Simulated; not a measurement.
# SnK8O6, r2SCAN: a self-consistent calculation at fixed positions

Program: an electronic-structure code (development build), plane waves with its own PAW datasets. The cell is a known structure type with other elements put in, at an estimated volume. It was generated, and needn't be a real material.

## Input

Lengths are in Å, energies in eV and positions fractional. Keys for the starting density, mixing and convergence are left out.

```yaml
crystal:
  lattice:
    - [3.590545, 6.219002, 0.0]
    - [-3.590545, 6.219002, 0.0]
    - [0.0, -4.146001, 6.688243]
  atoms:
    - { symbol: Sn, position: [0.0, 0.0, 0.0] }
    - { symbol: K, position: [0.44, 0.11, 0.33] }
    - { symbol: K, position: [0.78, 0.44, 0.33] }
    - { symbol: K, position: [0.11, 0.78, 0.33] }
    - { symbol: K, position: [0.56, 0.89, 0.67] }
    - { symbol: K, position: [0.22, 0.56, 0.67] }
    - { symbol: K, position: [0.89, 0.22, 0.67] }
    - { symbol: K, position: [0.33, 0.33, 0.99] }
    - { symbol: K, position: [0.67, 0.67, 0.01] }
    - { symbol: O, position: [0.393, 0.773, 0.249] }
    - { symbol: O, position: [0.083, 0.393, 0.249] }
    - { symbol: O, position: [0.773, 0.083, 0.249] }
    - { symbol: O, position: [0.607, 0.227, 0.751] }
    - { symbol: O, position: [0.917, 0.607, 0.751] }
    - { symbol: O, position: [0.227, 0.917, 0.751] }
kpoints:
  mp_grid: { grid: [3, 3, 3], shift: [0.0, 0.0, 0.5] }
magnetization:
  spin_polarized: false
scf:
  occupations: { method: fermi_dirac }
  lower_state_search: "off"
hamiltonian:
  pseudopotentials: { kind: paw }
  xc: r2scan
basis:
  ecutwfc: 500
```

## Result

- Free energy: -21788.8647 eV per cell, -1452.5910 eV per atom (its zero depends on the PAW datasets)
- Energy extrapolated to zero smearing: -21788.7976 eV per cell
- Valence electrons: 122
- k-points at the start of the run: 6
- Spin: not polarised

Electrons near each atom are the smooth valence density's integral over a sphere (radii in Å: Sn 1.40, K 1.40, O 0.95). The spheres may overlap, only waves up to 11 Å⁻¹ are summed, and the values aren't ionic charges.

| Atom | Electrons |
|---|---|
| Sn 1 | 11.78 |
| K 2 | 8.02 |
| K 3 | 8.02 |
| K 4 | 8.02 |
| K 5 | 8.02 |
| K 6 | 8.02 |
| K 7 | 8.02 |
| K 8 | 7.84 |
| K 9 | 7.84 |
| O 10 | 5.53 |
| O 11 | 5.53 |
| O 12 | 5.53 |
| O 13 | 5.53 |
| O 14 | 5.53 |
| O 15 | 5.53 |

Long-wave Fourier components of the smooth valence density, as its integral over the cell times exp(-iG·r), in electrons:

| h k l | d, Å | Re | Im |
|---|---|---|---|
| 0 0 1 | 6.688 | 5.42 | 0.00 |
| 0 1 0 | 5.940 | 7.62 | 0.00 |
| 1 0 0 | 5.940 | 7.62 | 0.00 |
| 1 1 -1 | 5.940 | 7.62 | 0.00 |
| 0 1 -1 | 5.286 | 5.17 | 0.00 |
| 1 0 -1 | 5.286 | 5.17 | 0.00 |
| 1 1 0 | 5.286 | 5.17 | 0.00 |
| 0 1 1 | 3.904 | 2.57 | 0.00 |
| 1 0 1 | 3.904 | 2.57 | 0.00 |
| 1 1 -2 | 3.904 | 2.57 | 0.00 |
| 1 2 -1 | 3.591 | -11.9 | 0.00 |
| 1 -1 0 | 3.591 | -11.9 | 0.00 |
| 2 1 -1 | 3.591 | -11.9 | 0.00 |
| 0 1 -2 | 3.372 | -0.40 | 0.00 |

This state isn't known to be the ground state.
